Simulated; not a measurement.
# Li4O6Pr2, PBE: a self-consistent calculation at fixed positions

Program: an electronic-structure code (development build), plane waves with its own PAW datasets. The cell is strained, with displaced atoms. It was generated, and needn't be a real material.

## Input

Lengths are in Å, energies in eV and positions fractional. Keys for the starting density, mixing and convergence are left out.

```yaml
crystal:
  lattice:
    - [-0.000592, 4.474601, -0.001178]
    - [4.778563, -2.237936, -0.034809]
    - [0.05168, 0.001849, -6.887844]
  atoms:
    - { symbol: Li, position: [0.717005, 0.389741, 0.2572] }
    - { symbol: Li, position: [0.694337, 0.354624, 0.727029] }
    - { symbol: Li, position: [0.349973, 0.736974, 0.239161] }
    - { symbol: Li, position: [0.365364, 0.725356, 0.728335] }
    - { symbol: O, position: [0.512084, 0.993955, 0.998943] }
    - { symbol: O, position: [0.489448, 0.983268, 0.496189] }
    - { symbol: O, position: [0.888826, 0.711309, 0.273929] }
    - { symbol: O, position: [0.804914, 0.686735, 0.758296] }
    - { symbol: O, position: [0.191976, 0.30586, 0.205197] }
    - { symbol: O, position: [0.172549, 0.310572, 0.742416] }
    - { symbol: Pr, position: [0.967797, 0.979299, 0.008361] }
    - { symbol: Pr, position: [0.99834, 0.009093, 0.497539] }
kpoints:
  mp_grid: { grid: [5, 4, 3], shift: [0.0, 0.5, 0.0] }
magnetization:
  spin_polarized: false
scf:
  occupations: { method: fermi_dirac }
  lower_state_search: "off"
hamiltonian:
  pseudopotentials: { kind: paw }
  xc: pbe
basis:
  ecutwfc: 420
```

## Result

- Free energy: -18106.2176 eV per cell, -1508.8515 eV per atom (its zero depends on the PAW datasets)
- Energy extrapolated to zero smearing: -18105.9384 eV per cell
- Valence electrons: 74
- k-points at the start of the run: 30
- Spin: not polarised

Electrons near each atom are the smooth valence density's integral over a sphere (radii in Å: Li 1.40, O 0.95, Pr 1.40). The spheres may overlap, only waves up to 11 Å⁻¹ are summed, and the values aren't ionic charges.

| Atom | Electrons |
|---|---|
| Li 1 | 4.24 |
| Li 2 | 3.91 |
| Li 3 | 3.25 |
| Li 4 | 3.28 |
| O 5 | 5.67 |
| O 6 | 5.67 |
| O 7 | 5.80 |
| O 8 | 5.70 |
| O 9 | 5.65 |
| O 10 | 5.62 |
| Pr 11 | 10.83 |
| Pr 12 | 10.73 |

Long-wave Fourier components of the smooth valence density, as its integral over the cell times exp(-iG·r), in electrons:

| h k l | d, Å | Re | Im |
|---|---|---|---|
| 0 0 1 | 6.887 | 0.13 | -0.53 |
| 0 1 0 | 4.778 | 17.5 | 2.87 |
| 1 -1 0 | 4.053 | 13.6 | 0.44 |
| 1 0 0 | 4.052 | 11.3 | 1.24 |
| 0 1 1 | 3.953 | 0.64 | -1.86 |
| 0 1 -1 | 3.899 | -0.83 | 1.00 |
| 1 0 1 | 3.503 | -1.63 | -1.83 |
| 1 -1 -1 | 3.502 | 3.07 | 0.96 |
| 1 -1 1 | 3.484 | -1.01 | 2.71 |
| 1 0 -1 | 3.482 | 1.55 | 2.66 |
| 0 0 2 | 3.444 | -3.55 | -2.54 |
| 0 1 2 | 2.814 | 23.4 | 0.02 |
| 0 1 -2 | 2.774 | 30.6 | -1.20 |
| 1 0 2 | 2.633 | -7.59 | 0.93 |

This state isn't known to be the ground state.
